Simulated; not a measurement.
# I2Zr2O8, a composed functional: a self-consistent calculation at fixed positions

Program: an electronic-structure code (development build), plane waves with its own PAW datasets. The cell is a known structure type with other elements put in, at an estimated volume. It was generated, and needn't be a real material.

## Input

Lengths are in Å, energies in eV and positions fractional. Keys for the starting density, mixing and convergence are left out.

```yaml
crystal:
  lattice:
    - [0.0, 5.656971, 0.0]
    - [5.656971, 0.0, 0.0]
    - [2.828485, 2.828485, -6.0986]
  atoms:
    - { symbol: I, position: [0.875, 0.625, 0.75] }
    - { symbol: I, position: [0.125, 0.375, 0.25] }
    - { symbol: Zr, position: [0.375, 0.125, 0.75] }
    - { symbol: Zr, position: [0.625, 0.875, 0.25] }
    - { symbol: O, position: [0.70347, 0.37199, 0.57964] }
    - { symbol: O, position: [0.87199, 0.71689, 0.07964] }
    - { symbol: O, position: [0.21689, 0.04837, 0.57964] }
    - { symbol: O, position: [0.54837, 0.20347, 0.07964] }
    - { symbol: O, position: [0.29653, 0.62801, 0.42036] }
    - { symbol: O, position: [0.12801, 0.28311, 0.92036] }
    - { symbol: O, position: [0.78311, 0.95163, 0.42036] }
    - { symbol: O, position: [0.45163, 0.79653, 0.92036] }
kpoints:
  mp_grid: { grid: [4, 4, 3], shift: [0.5, 0.5, 0.0] }
magnetization:
  spin_polarized: false
scf:
  occupations: { method: fermi_dirac }
  lower_state_search: "off"
hamiltonian:
  pseudopotentials: { kind: paw }
  xc: { exchange: r2scan, correlation: pbesol }
basis:
  ecutwfc: 500
```

## Result

- Free energy: -28030.1999 eV per cell, -2335.8500 eV per atom (its zero depends on the PAW datasets)
- Energy extrapolated to zero smearing: -28030.0680 eV per cell
- Valence electrons: 106
- k-points at the start of the run: 24
- Spin: not polarised

Electrons near each atom are the smooth valence density's integral over a sphere (radii in Å: I 1.40, Zr 1.40, O 0.95). The spheres may overlap, only waves up to 11 Å⁻¹ are summed, and the values aren't ionic charges.

| Atom | Electrons |
|---|---|
| I 1 | 14.41 |
| I 2 | 14.41 |
| Zr 3 | 10.69 |
| Zr 4 | 10.69 |
| O 5 | 5.60 |
| O 6 | 5.60 |
| O 7 | 5.60 |
| O 8 | 5.60 |
| O 9 | 5.60 |
| O 10 | 5.60 |
| O 11 | 5.60 |
| O 12 | 5.60 |

Long-wave Fourier components of the smooth valence density, as its integral over the cell times exp(-iG·r), in electrons:

| h k l | d, Å | Re | Im |
|---|---|---|---|
| 0 1 0 | 5.132 | -2.81 | 0.00 |
| 0 1 1 | 5.132 | -2.81 | 0.00 |
| 1 0 0 | 5.132 | 2.81 | 0.00 |
| 1 0 1 | 5.132 | -2.81 | 0.00 |
| 1 -1 1 | 3.345 | 34.8 | 0.00 |
| 1 -1 -1 | 3.345 | -34.8 | 0.00 |
| 1 1 0 | 3.345 | -34.8 | 0.00 |
| 1 1 2 | 3.345 | 34.8 | 0.00 |
| 0 1 2 | 3.301 | -0.41 | 0.00 |
| 0 1 -1 | 3.301 | -0.41 | 0.00 |
| 1 0 2 | 3.301 | 0.41 | 0.00 |
| 1 0 -1 | 3.301 | -0.41 | 0.00 |
| 0 0 2 | 3.049 | -12.5 | 0.00 |
| 0 2 1 | 2.829 | 4.81 | 0.00 |

This state isn't known to be the ground state.
